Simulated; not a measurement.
# Rh5Pb2B4, r2SCAN with spin-orbit coupling: a self-consistent calculation at fixed positions

Program: an electronic-structure code (development build), plane waves with its own PAW datasets. The cell is a known structure type with other elements put in, then strained and with its atoms displaced. It was generated, and needn't be a real material.

## Input

Lengths are in Å, energies in eV and positions fractional. Keys for the starting density, mixing and convergence are left out.

```yaml
crystal:
  lattice:
    - [-5.5277, -0.002653, 0.016506]
    - [2.746522, -0.01875, 5.76901]
    - [2.766247, 4.948422, -0.025533]
  atoms:
    - { symbol: Rh, position: [0.259711, 0.496519, 0.471655] }
    - { symbol: Rh, position: [0.732587, 0.517612, 0.530021] }
    - { symbol: Rh, position: [0.99953, 0.992592, 0.514493] }
    - { symbol: Rh, position: [0.518237, 0.013165, 0.511546] }
    - { symbol: Rh, position: [0.501378, 0.023093, 0.067543] }
    - { symbol: Pb, position: [0.153931, 0.311818, 0.956844] }
    - { symbol: Pb, position: [0.857967, 0.712821, 0.994677] }
    - { symbol: B, position: [0.502903, 0.305982, 0.652813] }
    - { symbol: B, position: [0.819787, 0.24603, 0.387786] }
    - { symbol: B, position: [0.486769, 0.733783, 0.31819] }
    - { symbol: B, position: [0.246731, 0.732288, 0.680597] }
kpoints:
  mp_grid: { grid: [4, 3, 4], shift: [0.0, 0.0, 0.0] }
magnetization:
  noncollinear: true
  spin_orbit: true
scf:
  occupations: { method: gaussian, width: 0.0823 }
hamiltonian:
  pseudopotentials: { kind: paw_fr }
  xc: r2scan
basis:
  ecutwfc: 500
```

## Result

- Free energy: -56440.5652 eV per cell, -5130.9605 eV per atom (its zero depends on the PAW datasets)
- Energy extrapolated to zero smearing: -56440.5561 eV per cell
- Valence electrons: 125
- k-points at the start of the run: 26
- Spin: spinor wavefunctions, with every site's spin moment under 0.01 μB

Electrons near each atom are the smooth valence density's integral over a sphere (radii in Å: Rh 1.40, Pb 1.40, B 1.15). The spheres may overlap, only waves up to 11 Å⁻¹ are summed, and the values aren't ionic charges.

| Atom | Electrons |
|---|---|
| Rh 1 | 17.07 |
| Rh 2 | 17.04 |
| Rh 3 | 16.43 |
| Rh 4 | 16.71 |
| Rh 5 | 16.51 |
| Pb 6 | 12.04 |
| Pb 7 | 12.02 |
| B 8 | 3.65 |
| B 9 | 3.17 |
| B 10 | 3.27 |
| B 11 | 2.66 |

Long-wave Fourier components of the smooth valence density, as its integral over the cell times exp(-iG·r), in electrons:

| h k l | d, Å | Re | Im |
|---|---|---|---|
| 0 1 0 | 5.777 | 6.52 | -0.73 |
| 0 0 1 | 4.947 | -26.9 | 0.16 |
| 1 0 -1 | 4.468 | 3.33 | -9.28 |
| 1 0 0 | 4.454 | -6.89 | 0.93 |
| 1 -1 0 | 4.448 | -0.72 | -0.01 |
| 1 -1 -1 | 4.441 | -8.92 | -9.93 |
| 0 1 -1 | 3.771 | 4.83 | 4.12 |
| 0 1 1 | 3.745 | 7.12 | -5.48 |
| 1 1 -1 | 3.023 | -28.2 | -2.27 |
| 1 1 0 | 3.012 | -20.7 | 5.46 |
| 1 -2 0 | 3.007 | -27.1 | -5.83 |
| 1 -2 -1 | 2.998 | -11.4 | -4.56 |
| 0 2 0 | 2.889 | 34.8 | -3.50 |
| 2 -1 -1 | 2.764 | -11.8 | 1.19 |

This state isn't known to be the ground state.
